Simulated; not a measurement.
# O6RuBa2Er, r2SCAN: a self-consistent calculation at fixed positions

Program: an electronic-structure code (development build), plane waves with its own PAW datasets. The cell is a known structure type with other elements put in, at an estimated volume. It was generated, and needn't be a real material.

## Input

Lengths are in Å, energies in eV and positions fractional. Keys for the starting density, mixing and convergence are left out.

```yaml
crystal:
  lattice:
    - [0.0, 4.216339, 4.216339]
    - [4.216339, 0.0, 4.216339]
    - [4.216339, 4.216339, 0.0]
  atoms:
    - { symbol: O, position: [0.7656, 0.2344, 0.2344] }
    - { symbol: O, position: [0.2344, 0.7656, 0.2344] }
    - { symbol: O, position: [0.2344, 0.7656, 0.7656] }
    - { symbol: O, position: [0.7656, 0.2344, 0.7656] }
    - { symbol: O, position: [0.2344, 0.2344, 0.7656] }
    - { symbol: O, position: [0.7656, 0.7656, 0.2344] }
    - { symbol: Ru, position: [0.0, 0.0, 0.0] }
    - { symbol: Ba, position: [0.25, 0.25, 0.25] }
    - { symbol: Ba, position: [0.75, 0.75, 0.75] }
    - { symbol: Er, position: [0.5, 0.5, 0.5] }
kpoints:
  mp_grid: { grid: [4, 4, 4], shift: [0.0, 0.0, 0.0] }
magnetization:
  spin_polarized: false
scf:
  occupations: { method: fermi_dirac }
hamiltonian:
  pseudopotentials: { kind: paw }
  xc: r2scan
basis:
  ecutwfc: 500
```

## Result

- Free energy: -33337.9474 eV per cell, -3333.7947 eV per atom (its zero depends on the PAW datasets)
- Energy extrapolated to zero smearing: -33337.7050 eV per cell
- Valence electrons: 94
- k-points at the start of the run: 36 (the crystal's symmetry wasn't imposed)
- Spin: not polarised

Electrons near each atom are the smooth valence density's integral over a sphere (radii in Å: O 0.95, Ru 1.40, Ba 1.40, Er 1.40). The spheres may overlap, only waves up to 11 Å⁻¹ are summed, and the values aren't ionic charges.

| Atom | Electrons |
|---|---|
| O 1 | 5.68 |
| O 2 | 5.68 |
| O 3 | 5.68 |
| O 4 | 5.68 |
| O 5 | 5.68 |
| O 6 | 5.68 |
| Ru 7 | 15.70 |
| Ba 8 | 7.34 |
| Ba 9 | 7.34 |
| Er 10 | 20.16 |

Long-wave Fourier components of the smooth valence density, as its integral over the cell times exp(-iG·r), in electrons:

| h k l | d, Å | Re | Im |
|---|---|---|---|
| 0 0 1 | 4.869 | -2.27 | 0.00 |
| 0 1 0 | 4.869 | -2.27 | 0.00 |
| 1 0 0 | 4.869 | -2.26 | 0.00 |
| 1 1 1 | 4.869 | -2.27 | 0.00 |
| 0 1 1 | 4.216 | 28.9 | 0.00 |
| 1 0 1 | 4.216 | 28.9 | 0.00 |
| 1 1 0 | 4.216 | 28.9 | 0.00 |
| 0 1 -1 | 2.981 | 21.8 | 0.00 |
| 1 0 -1 | 2.981 | 21.8 | 0.00 |
| 1 1 2 | 2.981 | 21.8 | 0.00 |
| 1 -1 0 | 2.981 | 21.8 | 0.00 |
| 1 2 1 | 2.981 | 21.8 | 0.00 |
| 2 1 1 | 2.981 | 21.8 | 0.00 |
| 0 1 2 | 2.542 | -5.65 | 0.00 |

This state isn't known to be the ground state.
